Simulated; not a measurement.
# Pd4Eu2Ti6, PBE +U: a self-consistent calculation at fixed positions

Program: an electronic-structure code (development build), plane waves with its own PAW datasets. The cell is a known structure type with other elements put in, at an estimated volume. It was generated, and needn't be a real material.

## Input

Lengths are in Å, energies in eV and positions fractional. Keys for the starting density, mixing and convergence are left out.

```yaml
crystal:
  lattice:
    - [2.63612541, 4.56590713, 0.0]
    - [-2.63612541, 4.56590713, 4.15586048]
    - [5.27225082, 0.0, 4.15586048]
  atoms:
    - { symbol: Pd, position: [0.0, 0.6667, 0.3333], spin: 1.0 }
    - { symbol: Pd, position: [0.5, 0.1667, 0.8333], spin: -1.0 }
    - { symbol: Pd, position: [0.49995, 0.83335, 0.16665], spin: 1.0 }
    - { symbol: Pd, position: [0.99995, 0.33335, 0.66665], spin: -1.0 }
    - { symbol: Eu, position: [0.0, 0.0, 0.0], spin: 7.0 }
    - { symbol: Eu, position: [0.5, 0.5, 0.5], spin: -7.0 }
    - { symbol: Ti, position: [0.0, 0.0, 0.5], spin: 1.0 }
    - { symbol: Ti, position: [0.5, 0.5, 0.0], spin: -1.0 }
    - { symbol: Ti, position: [0.25, 0.25, 0.25], spin: 1.0 }
    - { symbol: Ti, position: [0.75, 0.75, 0.75], spin: -1.0 }
    - { symbol: Ti, position: [0.0, 0.5, 0.0], spin: 1.0 }
    - { symbol: Ti, position: [0.5, 0.0, 0.5], spin: -1.0 }
kpoints:
  mp_grid: { grid: [4, 3, 3], shift: [0.0, 0.5, 0.5] }
magnetization:
  spin_polarized: true
scf:
  occupations: { method: fermi_dirac }
hamiltonian:
  pseudopotentials: { kind: paw }
  xc: pbe
  hubbard:
    projectors: all-electron-ortho-atomic
    sites:
      - { species: Eu, l: f, u_eff: 3.3 }
      - { species: Ti, l: d, u_eff: 6.69 }
basis:
  ecutwfc: 420
```

## Result

- Free energy: -60391.1078 eV per cell, -5032.5923 eV per atom (its zero depends on the PAW datasets)
- Energy extrapolated to zero smearing: -60391.0257 eV per cell
- Valence electrons: 178
- k-points at the start of the run: 19
- Spin: collinear
- Total spin moment of the cell: about 0.0 μB

Electrons near each atom are the smooth valence density's integral over a sphere (radii in Å: Pd 1.40, Eu 1.40, Ti 1.40). The spheres may overlap, only waves up to 11 Å⁻¹ are summed, and the values aren't ionic charges. The spin moments are the program's own, from other spheres that don't overlap.

| Atom | Electrons | Spin moment, μB |
|---|---|---|
| Pd 1 | 17.75 | 0.00 |
| Pd 2 | 17.75 | 0.00 |
| Pd 3 | 17.75 | 0.00 |
| Pd 4 | 17.75 | 0.00 |
| Eu 5 | 15.05 | 6.84 |
| Eu 6 | 15.05 | -6.84 |
| Ti 7 | 11.34 | 1.75 |
| Ti 8 | 11.34 | -1.75 |
| Ti 9 | 11.33 | 1.78 |
| Ti 10 | 11.33 | -1.78 |
| Ti 11 | 11.34 | 1.79 |
| Ti 12 | 11.34 | -1.79 |

Long-wave Fourier components of the smooth valence density, as its integral over the cell times exp(-iG·r), in electrons:

| h k l | d, Å | Re | Im |
|---|---|---|---|
| 1 1 0 | 4.566 | -22.6 | 0.06 |
| 0 1 -1 | 4.566 | -22.7 | 0.01 |
| 1 0 1 | 4.566 | -22.7 | 0.04 |
| 0 1 1 | 4.156 | 27.3 | 0.01 |
| 1 0 -1 | 3.073 | 11.3 | -0.07 |
| 1 2 1 | 3.073 | 11.3 | -0.06 |
| 0 0 2 | 3.073 | 11.3 | 0.00 |
| 0 2 0 | 3.073 | 11.3 | 0.01 |
| 1 1 2 | 3.073 | 11.2 | -0.07 |
| 1 -1 0 | 3.073 | 11.2 | -0.07 |
| 1 2 -1 | 2.636 | 45.7 | 0.00 |
| 2 1 1 | 2.636 | 45.9 | 0.04 |
| 1 -1 2 | 2.636 | 45.7 | 0.04 |
| 2 2 0 | 2.283 | 31.2 | 0.06 |

A later search on this cell and these settings reached a lower state, so the state above isn't the ground state.
